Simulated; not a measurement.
# PtSe4Mo2, PBE: a self-consistent calculation at fixed positions

Program: an electronic-structure code (development build), plane waves with its own PAW datasets. The cell is a known structure type with other elements put in, at an estimated volume. It was generated, and needn't be a real material.

## Input

Lengths are in Å, energies in eV and positions fractional. Keys for the starting density, mixing and convergence are left out.

```yaml
crystal:
  lattice:
    - [0.0, 3.528684, 0.0]
    - [3.978443, -1.764342, 5.558588]
    - [3.069772, 0.0, -5.558588]
  atoms:
    - { symbol: Pt, position: [0.0, 0.0, 0.0] }
    - { symbol: Se, position: [0.3622, 0.7244, 0.0228] }
    - { symbol: Se, position: [0.6378, 0.2756, 0.9772] }
    - { symbol: Se, position: [0.1045, 0.209, 0.4411] }
    - { symbol: Se, position: [0.8955, 0.791, 0.5589] }
    - { symbol: Mo, position: [0.2569, 0.5138, 0.3095], spin: 2, spin_axis: [0.4877, 0.62887, -0.60553] }
    - { symbol: Mo, position: [0.7431, 0.4862, 0.6905], spin: 2, spin_axis: [-0.17673, -0.9819, 0.06818] }
kpoints:
  mp_grid: { grid: [5, 3, 3], shift: [0.0, 0.5, 0.5] }
magnetization:
  noncollinear: true
  spin_orbit: false
scf:
  occupations: { method: cold, width: 0.0146 }
hamiltonian:
  pseudopotentials: { kind: paw }
  xc: pbe
basis:
  ecutwfc: 420
```

## Result

- Free energy: -44313.5630 eV per cell, -6330.5090 eV per atom (its zero depends on the PAW datasets)
- Energy extrapolated to zero smearing: -44313.5630 eV per cell
- Valence electrons: 110
- k-points at the start of the run: 23
- Spin: spinor wavefunctions
- Total spin moment of the cell: about (0.1, -0.1, -0.1) μB

Electrons near each atom are the smooth valence density's integral over a sphere (radii in Å: Pt 1.40, Se 1.40, Mo 1.40). The spheres may overlap, only waves up to 11 Å⁻¹ are summed, and the values aren't ionic charges. The spin moments are the program's own, under a smooth weight round each atom that overlaps its neighbours', so an atom can show some of a neighbour's spin and they needn't add up to the total.

| Atom | Electrons | Spin moment (x, y, z), μB |
|---|---|---|
| Pt 1 | 17.06 | 0.00, 0.00, -0.01 |
| Se 2 | 15.10 | 0.00, 0.00, 0.00 |
| Se 3 | 15.10 | 0.00, 0.00, 0.00 |
| Se 4 | 15.21 | 0.00, 0.00, 0.00 |
| Se 5 | 15.21 | 0.00, 0.00, 0.00 |
| Mo 6 | 12.58 | 0.01, -0.01, -0.02 |
| Mo 7 | 12.58 | 0.01, -0.02, -0.02 |

Long-wave Fourier components of the smooth valence density, as its integral over the cell times exp(-iG·r), in electrons:

| h k l | d, Å | Re | Im |
|---|---|---|---|
| 0 1 0 | 6.170 | -5.25 | 0.00 |
| 0 0 1 | 5.731 | 8.54 | 0.00 |
| 0 1 -1 | 5.559 | 16.6 | 0.00 |
| 0 1 1 | 3.512 | 5.89 | 0.00 |
| 0 2 -1 | 3.394 | 10.8 | 0.00 |
| 1 0 0 | 3.393 | 14.6 | 0.00 |
| 1 -1 0 | 3.393 | 14.6 | 0.00 |
| 0 1 -2 | 3.173 | 3.97 | 0.00 |
| 0 2 0 | 3.085 | -13.5 | 0.00 |
| 1 0 -1 | 3.084 | 2.87 | 0.00 |
| 1 -1 1 | 3.084 | 2.87 | 0.00 |
| 0 0 2 | 2.866 | 35.5 | 0.00 |
| 0 2 -2 | 2.779 | -38.6 | 0.00 |
| 1 0 1 | 2.779 | -38.0 | 0.00 |

This state isn't known to be the ground state.
